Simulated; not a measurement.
# WCl5, r2SCAN: a self-consistent calculation at fixed positions

Program: an electronic-structure code (development build), plane waves with its own PAW datasets. The cell is a crystal's, with a point defect. It was generated, and needn't be a real material.

## Input

Lengths are in Å, energies in eV and positions fractional. Keys for the starting density, mixing and convergence are left out.

```yaml
crystal:
  lattice:
    - [3.049187, 5.335139, 0.01056]
    - [-3.099089, 5.36395, -0.009039]
    - [-3.064556, 1.798385, 5.547977]
  atoms:
    - { symbol: W, position: [0.041179, 0.963227, 0.056645] }
    - { symbol: Cl, position: [0.422747, 0.801615, 0.277659] }
    - { symbol: Cl, position: [0.792266, 0.127444, 0.23251] }
    - { symbol: Cl, position: [0.070436, 0.555754, 0.228631] }
    - { symbol: Cl, position: [0.224026, 0.873964, 0.758771] }
    - { symbol: Cl, position: [0.94879, 0.432027, 0.765929] }
kpoints:
  mp_grid: { grid: [4, 4, 3], shift: [0.5, 0.5, 0.0] }
magnetization:
  spin_polarized: false
scf:
  occupations: { method: fermi_dirac }
  lower_state_search: "off"
hamiltonian:
  pseudopotentials: { kind: paw }
  xc: r2scan
basis:
  ecutwfc: 500
```

## Result

- Free energy: -15819.5566 eV per cell, -2636.5928 eV per atom (its zero depends on the PAW datasets)
- Energy extrapolated to zero smearing: -15819.4524 eV per cell
- Valence electrons: 49
- k-points at the start of the run: 24
- Spin: not polarised

Electrons near each atom are the smooth valence density's integral over a sphere (radii in Å: W 1.40, Cl 1.28). The spheres may overlap, only waves up to 11 Å⁻¹ are summed, and the values aren't ionic charges.

| Atom | Electrons |
|---|---|
| W 1 | 12.87 |
| Cl 2 | 6.26 |
| Cl 3 | 6.44 |
| Cl 4 | 6.36 |
| Cl 5 | 6.22 |
| Cl 6 | 6.24 |

Long-wave Fourier components of the smooth valence density, as its integral over the cell times exp(-iG·r), in electrons:

| h k l | d, Å | Re | Im |
|---|---|---|---|
| 0 0 1 | 5.557 | 11.7 | -9.22 |
| 1 1 0 | 5.093 | 12.9 | -6.22 |
| 0 1 1 | 5.088 | 11.1 | -3.96 |
| 1 0 0 | 5.067 | 18.0 | -6.23 |
| 0 1 0 | 4.515 | 8.96 | 6.88 |
| 1 1 1 | 4.503 | 16.6 | -3.98 |
| 1 0 -1 | 4.466 | 8.10 | -2.76 |
| 1 0 1 | 3.288 | 11.0 | -1.02 |
| 1 1 -1 | 3.287 | 1.32 | 4.39 |
| 0 1 2 | 3.280 | 5.81 | -6.70 |
| 1 2 1 | 3.097 | -1.20 | -4.74 |
| 1 -1 -1 | 3.074 | -1.72 | -3.42 |
| 2 1 0 | 3.072 | -0.22 | 1.15 |
| 0 1 -1 | 2.837 | 4.12 | 4.24 |

This state isn't known to be the ground state.
